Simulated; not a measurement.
# Gd2Ru4Si2C2, a composed functional: a self-consistent calculation at fixed positions

Program: an electronic-structure code (development build), plane waves with its own PAW datasets. The cell is strained, with displaced atoms. It was generated, and needn't be a real material.

## Input

Lengths are in Å, energies in eV and positions fractional. Keys for the starting density, mixing and convergence are left out.

```yaml
crystal:
  lattice:
    - [3.84521, 0.024195, 0.032643]
    - [1.887643, -5.409821, -0.05036]
    - [-0.061, -0.086231, -7.324227]
  atoms:
    - { symbol: Gd, position: [0.078653, 0.875257, 0.750398] }
    - { symbol: Gd, position: [0.957869, 0.074328, 0.253579] }
    - { symbol: Ru, position: [0.623615, 0.660997, 0.458324] }
    - { symbol: Ru, position: [0.313169, 0.335896, 0.937747] }
    - { symbol: Ru, position: [0.369462, 0.311032, 0.560426] }
    - { symbol: Ru, position: [0.652367, 0.679885, 0.049188] }
    - { symbol: Si, position: [0.804094, 0.464169, 0.747741] }
    - { symbol: Si, position: [0.202881, 0.543675, 0.243007] }
    - { symbol: C, position: [0.470537, 0.014898, 0.978264] }
    - { symbol: C, position: [0.509208, 0.999728, 0.504877] }
kpoints:
  mp_grid: { grid: [5, 4, 3], shift: [0.5, 0.0, 0.0] }
magnetization:
  spin_polarized: false
scf:
  occupations: { method: fermi_dirac, width: 0.0702 }
  lower_state_search: standard
hamiltonian:
  pseudopotentials: { kind: paw }
  xc: { exchange: r2scan, correlation: pbesol }
basis:
  ecutwfc: 500
```

## Result

- Free energy: -44084.9897 eV per cell, -4408.4990 eV per atom (its zero depends on the PAW datasets)
- Energy extrapolated to zero smearing: -44084.8828 eV per cell
- Valence electrons: 116
- k-points at the start of the run: 31
- Spin: not polarised

Electrons near each atom are the smooth valence density's integral over a sphere (radii in Å: Gd 1.40, Ru 1.40, Si 1.40, C 1.06). The spheres may overlap, only waves up to 11 Å⁻¹ are summed, and the values aren't ionic charges.

| Atom | Electrons |
|---|---|
| Gd 1 | 15.93 |
| Gd 2 | 15.85 |
| Ru 3 | 15.61 |
| Ru 4 | 15.81 |
| Ru 5 | 15.77 |
| Ru 6 | 15.58 |
| Si 7 | 4.05 |
| Si 8 | 3.75 |
| C 9 | 4.21 |
| C 10 | 4.24 |

Long-wave Fourier components of the smooth valence density, as the integral over the cell of the density times exp(-iG·r), in electrons:

| h k l | d, Å | Re | Im |
|---|---|---|---|
| 0 0 1 | 7.322 | -0.51 | 3.38 |
| 0 1 0 | 5.420 | 0.16 | 3.21 |
| 0 1 1 | 4.407 | -0.55 | -1.57 |
| 0 1 -1 | 4.308 | -0.70 | 4.10 |
| 0 0 2 | 3.661 | 12.8 | 0.29 |
| 1 0 0 | 3.638 | -8.54 | -4.48 |
| 1 1 0 | 3.609 | -1.68 | -0.62 |
| 1 0 -1 | 3.289 | -12.4 | 0.21 |
| 1 1 -1 | 3.247 | 10.1 | 2.58 |
| 1 1 1 | 3.228 | -19.1 | -2.70 |
| 1 0 1 | 3.228 | 20.7 | -3.26 |
| 0 1 2 | 3.068 | -23.5 | -1.28 |
| 0 1 -2 | 3.001 | -25.0 | -1.04 |
| 0 2 0 | 2.710 | -8.88 | 0.58 |

This state isn't known to be the ground state. Spin polarisation was switched off, and a magnetic state may lie much lower.
